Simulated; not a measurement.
# B4Ir4Eu2, r2SCAN: a self-consistent calculation at fixed positions

Program: an electronic-structure code (development build), plane waves with its own PAW datasets. The cell matches entry 1510674 of the Crystallography Open Database, at 1.030 times its volume per atom.

## Input

Lengths are in Å, energies in eV and positions fractional. Keys for the starting density, mixing and convergence are left out.

```yaml
crystal:
  lattice:
    - [0.0, 4.716971, 3.036269]
    - [0.0, -4.716971, 3.036269]
    - [5.387939, 0.0, -3.036269]
  atoms:
    - { symbol: B, position: [0.699, 0.801, 0.25] }
    - { symbol: B, position: [0.051, 0.449, 0.25] }
    - { symbol: B, position: [0.301, 0.199, 0.75] }
    - { symbol: B, position: [0.949, 0.551, 0.75] }
    - { symbol: Ir, position: [0.74475, 0.49475, 0.9895] }
    - { symbol: Ir, position: [0.00525, 0.75525, 0.5105] }
    - { symbol: Ir, position: [0.25525, 0.50525, 0.0105] }
    - { symbol: Ir, position: [0.99475, 0.24475, 0.4895] }
    - { symbol: Eu, position: [0.375, 0.125, 0.25] }
    - { symbol: Eu, position: [0.625, 0.875, 0.75] }
kpoints:
  mp_grid: { grid: [4, 4, 4], shift: [0.5, 0.5, 0.0] }
magnetization:
  spin_polarized: false
scf:
  occupations: { method: fermi_dirac }
hamiltonian:
  pseudopotentials: { kind: paw }
  xc: r2scan
basis:
  ecutwfc: 500
```

## Result

- Free energy: -65974.8541 eV per cell, -6597.4854 eV per atom (its zero depends on the PAW datasets)
- Energy extrapolated to zero smearing: -65974.7121 eV per cell
- Valence electrons: 114
- k-points at the start of the run: 32 (the crystal's symmetry wasn't imposed)
- Spin: not polarised

Electrons near each atom are the smooth valence density's integral over a sphere (radii in Å: B 1.15, Ir 1.40, Eu 1.40). The spheres may overlap, only waves up to 11 Å⁻¹ are summed, and the values aren't ionic charges.

| Atom | Electrons |
|---|---|
| B 1 | 3.09 |
| B 2 | 3.09 |
| B 3 | 3.09 |
| B 4 | 3.09 |
| Ir 5 | 16.39 |
| Ir 6 | 16.39 |
| Ir 7 | 16.39 |
| Ir 8 | 16.39 |
| Eu 9 | 14.69 |
| Eu 10 | 14.69 |

Long-wave Fourier components of the smooth valence density, as its integral over the cell times exp(-iG·r), in electrons:

| h k l | d, Å | Re | Im |
|---|---|---|---|
| 0 1 0 | 4.614 | -10.5 | 0.00 |
| 0 1 -1 | 4.614 | -10.5 | 0.00 |
| 1 0 0 | 4.614 | 10.5 | 0.00 |
| 1 0 -1 | 4.614 | -10.5 | 0.00 |
| 1 -1 1 | 3.549 | -14.6 | 0.00 |
| 1 -1 -1 | 3.549 | 14.6 | 0.00 |
| 0 1 1 | 2.938 | -33.1 | 0.00 |
| 0 1 -2 | 2.938 | -33.1 | 0.00 |
| 1 0 1 | 2.938 | -33.1 | 0.00 |
| 1 0 -2 | 2.938 | 33.1 | 0.00 |
| 1 -2 0 | 2.703 | -1.85 | 0.00 |
| 1 -2 1 | 2.703 | 1.84 | 0.00 |
| 2 -1 0 | 2.703 | 1.85 | 0.00 |
| 2 -1 -1 | 2.703 | 1.84 | 0.00 |

This state isn't known to be the ground state.
